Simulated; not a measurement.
# Se2GdCs, r2SCAN: a self-consistent calculation at fixed positions

Program: an electronic-structure code (development build), plane waves with its own PAW datasets. The cell is a known structure type with other elements put in, at an estimated volume. It was generated, and needn't be a real material.

## Input

Lengths are in Å, energies in eV and positions fractional. Keys for the starting density, mixing and convergence are left out.

```yaml
crystal:
  lattice:
    - [4.285837, 0.0, 0.0]
    - [-2.142919, 3.711644, 0.0]
    - [-2.142919, 1.237215, 7.967976]
  atoms:
    - { symbol: Se, position: [0.23314, 0.76686, 0.69942] }
    - { symbol: Se, position: [0.76686, 0.23314, 0.30058] }
    - { symbol: Gd, position: [0.5, 0.5, 0.5] }
    - { symbol: Cs, position: [0.0, 0.0, 0.0] }
kpoints:
  mp_grid: { grid: [5, 5, 3], shift: [0.5, 0.5, 0.0] }
magnetization:
  spin_polarized: false
scf:
  occupations: { method: fermi_dirac }
  lower_state_search: standard
hamiltonian:
  pseudopotentials: { kind: paw }
  xc: r2scan
basis:
  ecutwfc: 500
```

## Result

- Free energy: -25987.7919 eV per cell, -6496.9480 eV per atom (its zero depends on the PAW datasets)
- Energy extrapolated to zero smearing: -25987.7034 eV per cell
- Valence electrons: 59
- k-points at the start of the run: 24
- Spin: not polarised

Electrons near each atom are the smooth valence density's integral over a sphere (radii in Å: Se 1.40, Gd 1.40, Cs 1.40). The spheres may overlap, only waves up to 11 Å⁻¹ are summed, and the values aren't ionic charges.

| Atom | Electrons |
|---|---|
| Se 1 | 15.12 |
| Se 2 | 15.12 |
| Gd 3 | 15.68 |
| Cs 4 | 6.71 |

Long-wave Fourier components of the smooth valence density, as its integral over the cell times exp(-iG·r), in electrons:

| h k l | d, Å | Re | Im |
|---|---|---|---|
| 0 0 1 | 7.968 | -18.3 | 0.00 |
| 0 0 2 | 3.984 | -3.25 | 0.00 |
| 0 1 0 | 3.668 | -5.27 | 0.00 |
| 1 -1 -1 | 3.668 | -5.27 | 0.00 |
| 1 0 0 | 3.668 | -5.27 | 0.00 |
| 0 1 1 | 3.545 | -7.83 | 0.00 |
| 1 0 -1 | 3.545 | -7.83 | 0.00 |
| 1 -1 0 | 3.545 | -7.83 | 0.00 |
| 0 1 -1 | 3.153 | 34.9 | 0.00 |
| 1 0 1 | 3.153 | 34.9 | 0.00 |
| 1 -1 -2 | 3.153 | 34.9 | 0.00 |
| 0 1 2 | 2.932 | 3.46 | 0.00 |
| 1 0 -2 | 2.932 | 3.46 | 0.00 |
| 1 -1 1 | 2.932 | 3.46 | 0.00 |

This state isn't known to be the ground state.
